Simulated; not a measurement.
# Hf4B4Pd4, PBE: a self-consistent calculation at fixed positions

Program: an electronic-structure code (development build), plane waves with its own PAW datasets. The cell is disordered. It was generated, and needn't be a real material.

## Input

Lengths are in Å, energies in eV and positions fractional. Keys for the starting density, mixing and convergence are left out.

```yaml
crystal:
  lattice:
    - [5.24599, -0.172464, 0.223489]
    - [-0.583614, 5.901856, 0.379357]
    - [0.987126, -1.835773, 5.754738]
  atoms:
    - { symbol: Hf, position: [0.40399, 0.380269, 0.292643] }
    - { symbol: Hf, position: [0.794191, 0.171614, 0.903618] }
    - { symbol: Hf, position: [0.546076, 0.838653, 0.556583] }
    - { symbol: Hf, position: [0.860644, 0.211088, 0.376148] }
    - { symbol: B, position: [0.228977, 0.11624, 0.62998] }
    - { symbol: B, position: [0.106413, 0.469498, 0.778703] }
    - { symbol: B, position: [0.352018, 0.392876, 0.917772] }
    - { symbol: B, position: [0.100644, 0.68745, 0.611804] }
    - { symbol: Pd, position: [0.243341, 0.035941, 0.956575] }
    - { symbol: Pd, position: [0.902498, 0.753805, 0.112782] }
    - { symbol: Pd, position: [0.426562, 0.756394, 0.11311] }
    - { symbol: Pd, position: [0.719546, 0.549589, 0.761338] }
kpoints:
  mp_grid: { grid: [4, 3, 3], shift: [0.5, 0.0, 0.5] }
magnetization:
  spin_polarized: false
scf:
  occupations: { method: fermi_dirac }
  lower_state_search: "off"
hamiltonian:
  pseudopotentials: { kind: paw }
  xc: pbe
basis:
  ecutwfc: 420
```

## Result

- Free energy: -91396.5156 eV per cell, -7616.3763 eV per atom (its zero depends on the PAW datasets)
- Energy extrapolated to zero smearing: -91396.3930 eV per cell
- Valence electrons: 188
- k-points at the start of the run: 18
- Spin: not polarised

Electrons near each atom are the smooth valence density's integral over a sphere (radii in Å: Hf 1.40, B 1.15, Pd 1.40). The spheres may overlap, only waves up to 11 Å⁻¹ are summed, and the values aren't ionic charges.

| Atom | Electrons |
|---|---|
| Hf 1 | 24.18 |
| Hf 2 | 24.17 |
| Hf 3 | 24.21 |
| Hf 4 | 24.07 |
| B 5 | 2.59 |
| B 6 | 2.90 |
| B 7 | 2.95 |
| B 8 | 2.66 |
| Pd 9 | 17.85 |
| Pd 10 | 17.51 |
| Pd 11 | 17.59 |
| Pd 12 | 17.86 |

Long-wave Fourier components of the smooth valence density, as its integral over the cell times exp(-iG·r), in electrons:

| h k l | d, Å | Re | Im |
|---|---|---|---|
| 0 0 1 | 5.817 | 14.5 | -10.9 |
| 0 1 0 | 5.731 | 9.75 | -6.96 |
| 1 0 0 | 5.120 | -20.2 | 27.0 |
| 0 1 -1 | 4.664 | 17.3 | -4.33 |
| 1 0 1 | 4.256 | -2.54 | -4.17 |
| 1 -1 0 | 3.977 | 0.45 | 22.1 |
| 1 -1 1 | 3.885 | 13.0 | -42.6 |
| 1 1 0 | 3.677 | 18.1 | -22.7 |
| 0 1 1 | 3.675 | 1.29 | 11.1 |
| 1 0 -1 | 3.531 | 31.8 | -10.7 |
| 1 1 -1 | 3.131 | -15.6 | 15.6 |
| 1 1 1 | 3.085 | 36.9 | -8.70 |
| 0 0 2 | 2.909 | 5.93 | 14.4 |
| 1 -1 -1 | 2.895 | -5.55 | -11.1 |

This state isn't known to be the ground state.
